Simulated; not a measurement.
# SrNiO3, a composed functional: a self-consistent calculation at fixed positions

Program: an electronic-structure code (development build), plane waves with its own PAW datasets. The cell is a known structure type with other elements put in, at an estimated volume. It was generated, and needn't be a real material.

## Input

Lengths are in Å, energies in eV and positions fractional. Keys for the starting density, mixing and convergence are left out.

```yaml
crystal:
  lattice:
    - [3.80564626, 0.0, 0.0]
    - [0.0, 3.80564626, 0.0]
    - [0.0, 0.0, 3.80564626]
  atoms:
    - { symbol: Sr, position: [0.0, 0.0, 0.0] }
    - { symbol: Ni, position: [0.5, 0.5, 0.5], spin: 2.0 }
    - { symbol: O, position: [0.5, 0.0, 0.5] }
    - { symbol: O, position: [0.0, 0.5, 0.5] }
    - { symbol: O, position: [0.5, 0.5, 0.0] }
kpoints:
  mp_grid: { grid: [5, 5, 5], shift: [0, 0, 0] }
magnetization:
  spin_polarized: true
scf:
  occupations: { method: cold, width: 0.023 }
hamiltonian:
  pseudopotentials: { kind: paw }
  xc: { exchange: pbesol, correlation: pbesol, exx: { coeff: 0.351 } }
basis:
  ecutwfc: 420
```

## Result

- Free energy: -11023.2014 eV per cell, -2204.6403 eV per atom (its zero depends on the PAW datasets)
- Energy extrapolated to zero smearing: -11023.2014 eV per cell
- Valence electrons: 46
- k-points at the start of the run: 10
- Spin: collinear
- Total spin moment of the cell: about 0.0 μB

Electrons near each atom are the smooth valence density's integral over a sphere (radii in Å: Sr 1.40, Ni 1.38, O 0.95). The spheres may overlap, only waves up to 11 Å⁻¹ are summed, and the values aren't ionic charges. The spin moments are the program's own, from other spheres that don't overlap.

| Atom | Electrons | Spin moment, μB |
|---|---|---|
| Sr 1 | 8.08 | 0.01 |
| Ni 2 | 18.62 | 1.21 |
| O 3 | 5.65 | -0.41 |
| O 4 | 5.65 | -0.41 |
| O 5 | 5.65 | -0.41 |

Long-wave Fourier components of the smooth valence density, as the integral over the cell of the density times exp(-iG·r), in electrons:

| h k l | d, Å | Re | Im |
|---|---|---|---|
| 0 0 1 | 3.806 | -13.7 | 0.00 |
| 0 1 0 | 3.806 | -13.7 | 0.00 |
| 1 0 0 | 3.806 | -13.7 | 0.00 |
| 0 1 1 | 2.691 | 12.5 | 0.00 |
| 0 1 -1 | 2.691 | 12.5 | 0.00 |
| 1 0 1 | 2.691 | 12.5 | 0.00 |
| 1 0 -1 | 2.691 | 12.5 | 0.00 |
| 1 1 0 | 2.691 | 12.5 | 0.00 |
| 1 -1 0 | 2.691 | 12.5 | 0.00 |
| 1 1 1 | 2.197 | 1.82 | 0.00 |
| 1 1 -1 | 2.197 | 1.82 | 0.00 |
| 1 -1 1 | 2.197 | 1.82 | 0.00 |
| 1 -1 -1 | 2.197 | 1.82 | 0.00 |
| 0 0 2 | 1.903 | 20.3 | 0.00 |

This state isn't known to be the ground state.
